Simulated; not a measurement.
# SLu, a composed functional: a self-consistent calculation at fixed positions

Program: an electronic-structure code (development build), plane waves with its own PAW datasets. The cell matches entry 1537658 of the Crystallography Open Database, at 0.972 times its volume per atom.

## Input

Lengths are in Å, energies in eV and positions fractional. Keys for the starting density, mixing and convergence are left out.

```yaml
crystal:
  lattice:
    - [0.0, 2.64877862, 2.64877862]
    - [2.64877862, 0.0, 2.64877862]
    - [2.64877862, 2.64877862, 0.0]
  atoms:
    - { symbol: S, position: [0.5, 0.5, 0.5] }
    - { symbol: Lu, position: [0.0, 0.0, 0.0] }
kpoints:
  mp_grid: { grid: [6, 6, 6], shift: [0.0, 0.0, 0.0] }
magnetization:
  spin_polarized: false
scf:
  occupations: { method: fermi_dirac }
  lower_state_search: "off"
hamiltonian:
  pseudopotentials: { kind: paw }
  xc: { exchange: { rpbe: 0.32, pbe: 0.68 }, correlation: vwn5 }
basis:
  ecutwfc: 420
```

## Result

- Free energy: -15743.3777 eV per cell, -7871.6888 eV per atom (its zero depends on the PAW datasets)
- Energy extrapolated to zero smearing: -15743.3699 eV per cell
- Valence electrons: 31
- k-points at the start of the run: 16
- Spin: not polarised

Electrons near each atom are the smooth valence density's integral over a sphere (radii in Å: S 1.32, Lu 1.40). The spheres may overlap, only waves up to 11 Å⁻¹ are summed, and the values aren't ionic charges.

| Atom | Electrons |
|---|---|
| S 1 | 5.72 |
| Lu 2 | 23.11 |

Long-wave Fourier components of the smooth valence density, as its integral over the cell times exp(-iG·r), in electrons:

| h k l | d, Å | Re | Im |
|---|---|---|---|
| 0 0 1 | 3.058 | 14.6 | 0.00 |
| 0 1 0 | 3.058 | 14.6 | 0.00 |
| 1 0 0 | 3.058 | 14.6 | 0.00 |
| 1 1 1 | 3.058 | 14.6 | 0.00 |
| 0 1 1 | 2.649 | 18.0 | 0.00 |
| 1 0 1 | 2.649 | 18.0 | 0.00 |
| 1 1 0 | 2.649 | 18.0 | 0.00 |
| 0 1 -1 | 1.873 | 12.3 | 0.00 |
| 1 0 -1 | 1.873 | 12.3 | 0.00 |
| 1 1 2 | 1.873 | 12.3 | 0.00 |
| 1 2 1 | 1.873 | 12.3 | 0.00 |
| 1 -1 0 | 1.873 | 12.3 | 0.00 |
| 2 1 1 | 1.873 | 12.3 | 0.00 |
| 0 1 2 | 1.597 | 9.40 | 0.00 |

This state isn't known to be the ground state.
